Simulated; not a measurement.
# O6Ba2MoFe, PBE: a self-consistent calculation at fixed positions

Program: an electronic-structure code (development build), plane waves with its own PAW datasets. The cell is a known structure type with other elements put in, at an estimated volume. It was generated, and needn't be a real material.

## Input

Lengths are in Å, energies in eV and positions fractional. Keys for the starting density, mixing and convergence are left out.

```yaml
crystal:
  lattice:
    - [0.0, 4.04624, 4.04624]
    - [4.04624, 0.0, 4.04624]
    - [4.04624, 4.04624, 0.0]
  atoms:
    - { symbol: O, position: [0.7386, 0.2614, 0.2614] }
    - { symbol: O, position: [0.2614, 0.7386, 0.2614] }
    - { symbol: O, position: [0.2614, 0.7386, 0.7386] }
    - { symbol: O, position: [0.7386, 0.2614, 0.7386] }
    - { symbol: O, position: [0.2614, 0.2614, 0.7386] }
    - { symbol: O, position: [0.7386, 0.7386, 0.2614] }
    - { symbol: Ba, position: [0.25, 0.25, 0.25] }
    - { symbol: Ba, position: [0.75, 0.75, 0.75] }
    - { symbol: Mo, position: [0.5, 0.5, 0.5] }
    - { symbol: Fe, position: [0.0, 0.0, 0.0] }
kpoints:
  mp_grid: { grid: [4, 4, 4], shift: [0.0, 0.0, 0.0] }
magnetization:
  spin_polarized: false
scf:
  occupations: { method: fermi_dirac, width: 0.0439 }
  lower_state_search: "off"
hamiltonian:
  pseudopotentials: { kind: paw }
  xc: pbe
basis:
  ecutwfc: 420
```

## Result

- Free energy: -24747.1409 eV per cell, -2474.7141 eV per atom (its zero depends on the PAW datasets)
- Energy extrapolated to zero smearing: -24747.1383 eV per cell
- Valence electrons: 86
- k-points at the start of the run: 8
- Spin: not polarised

Electrons near each atom are the smooth valence density's integral over a sphere (radii in Å: O 0.95, Ba 1.40, Mo 1.40, Fe 1.40). The spheres may overlap, only waves up to 11 Å⁻¹ are summed, and the values aren't ionic charges.

| Atom | Electrons |
|---|---|
| O 1 | 5.70 |
| O 2 | 5.70 |
| O 3 | 5.70 |
| O 4 | 5.70 |
| O 5 | 5.70 |
| O 6 | 5.70 |
| Ba 7 | 7.42 |
| Ba 8 | 7.42 |
| Mo 9 | 13.71 |
| Fe 10 | 15.60 |

Long-wave Fourier components of the smooth valence density, as its integral over the cell times exp(-iG·r), in electrons:

| h k l | d, Å | Re | Im |
|---|---|---|---|
| 0 0 1 | 4.672 | 0.86 | 0.00 |
| 0 1 0 | 4.672 | 0.86 | 0.00 |
| 1 0 0 | 4.672 | 0.86 | 0.00 |
| 1 1 1 | 4.672 | 0.86 | 0.00 |
| 0 1 1 | 4.046 | 22.4 | 0.00 |
| 1 0 1 | 4.046 | 22.4 | 0.00 |
| 1 1 0 | 4.046 | 22.4 | 0.00 |
| 0 1 -1 | 2.861 | 15.9 | 0.00 |
| 1 0 -1 | 2.861 | 15.9 | 0.00 |
| 1 1 2 | 2.861 | 15.9 | 0.00 |
| 1 -1 0 | 2.861 | 15.9 | 0.00 |
| 1 2 1 | 2.861 | 15.9 | 0.00 |
| 2 1 1 | 2.861 | 15.9 | 0.00 |
| 0 1 2 | 2.440 | 4.61 | 0.00 |

This state isn't known to be the ground state.
